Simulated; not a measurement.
# Cs2Pr2Zn2As6, a composed functional: a self-consistent calculation at fixed positions

Program: an electronic-structure code (development build), plane waves with its own PAW datasets. The cell is a slab in vacuum. It was generated, and needn't be a real material.

## Input

Lengths are in Å, energies in eV and positions fractional. Keys for the starting density, mixing and convergence are left out.

```yaml
crystal:
  lattice:
    - [10.551793, 0.0, 0.0]
    - [-0.096843, 4.320342, 0.0]
    - [0.0, 0.0, 22.90691125]
  atoms:
    - { symbol: Cs, position: [0.714319, 0.348036, 0.37106705] }
    - { symbol: Cs, position: [0.23156, 0.777844, 0.37120108] }
    - { symbol: Pr, position: [0.514463, 0.339286, 0.53104751] }
    - { symbol: Pr, position: [0.982564, 0.3606, 0.5344402] }
    - { symbol: Zn, position: [0.269194, 0.821775, 0.56637872] }
    - { symbol: Zn, position: [0.754102, 0.794915, 0.5117659] }
    - { symbol: As, position: [0.279798, 0.269204, 0.48943506] }
    - { symbol: As, position: [0.757263, 0.287475, 0.57504665] }
    - { symbol: As, position: [0.469263, 0.72657, 0.62893295] }
    - { symbol: As, position: [0.927639, 0.774117, 0.46775382] }
    - { symbol: As, position: [0.552773, 0.796404, 0.44337594] }
    - { symbol: As, position: [0.05014, 0.855969, 0.59320269] }
kpoints:
  mp_grid: { grid: [2, 4, 1], shift: [0.0, 0.5, 0.0] }
magnetization:
  spin_polarized: false
scf:
  occupations: { method: fermi_dirac }
  lower_state_search: "off"
hamiltonian:
  pseudopotentials: { kind: paw }
  xc: { exchange: b88, correlation: lyp }
efield:
  axis: 3
  dipole_correction: true
basis:
  ecutwfc: 420
```

## Result

- Free energy: -61145.7266 eV per cell, -5095.4772 eV per atom (its zero depends on the PAW datasets)
- Energy extrapolated to zero smearing: -61145.4509 eV per cell
- Valence electrons: 158
- k-points at the start of the run: 4
- Spin: not polarised

Electrons near each atom are the smooth valence density's integral over a sphere (radii in Å: Cs 1.40, Pr 1.40, Zn 1.40, As 1.40). The spheres may overlap, only waves up to 11 Å⁻¹ are summed, and the values aren't ionic charges.

| Atom | Electrons |
|---|---|
| Cs 1 | 6.71 |
| Cs 2 | 6.67 |
| Pr 3 | 10.54 |
| Pr 4 | 10.84 |
| Zn 5 | 11.22 |
| Zn 6 | 11.68 |
| As 7 | 14.06 |
| As 8 | 14.19 |
| As 9 | 13.78 |
| As 10 | 14.53 |
| As 11 | 14.09 |
| As 12 | 14.16 |

Long-wave Fourier components of the smooth valence density, as its integral over the cell times exp(-iG·r), in electrons:

| h k l | d, Å | Re | Im |
|---|---|---|---|
| 0 0 1 | 22.907 | -139 | 15.0 |
| 0 0 2 | 11.454 | 93.2 | -26.1 |
| 1 0 0 | 10.549 | -5.18 | 6.42 |
| 1 0 1 | 9.582 | 5.30 | -6.62 |
| 1 0 -1 | 9.582 | -0.97 | -7.20 |
| 1 0 2 | 7.759 | -0.17 | 4.31 |
| 1 0 -2 | 7.759 | 8.97 | 11.2 |
| 0 0 3 | 7.636 | -42.6 | 29.6 |
| 1 0 3 | 6.185 | -5.49 | 1.59 |
| 1 0 -3 | 6.185 | -12.8 | -16.9 |
| 0 0 4 | 5.727 | 7.37 | -23.7 |
| 2 0 0 | 5.275 | 2.56 | 4.89 |
| 2 0 1 | 5.140 | -5.91 | 5.27 |
| 2 0 -1 | 5.140 | 2.62 | -16.9 |

This state isn't known to be the ground state.
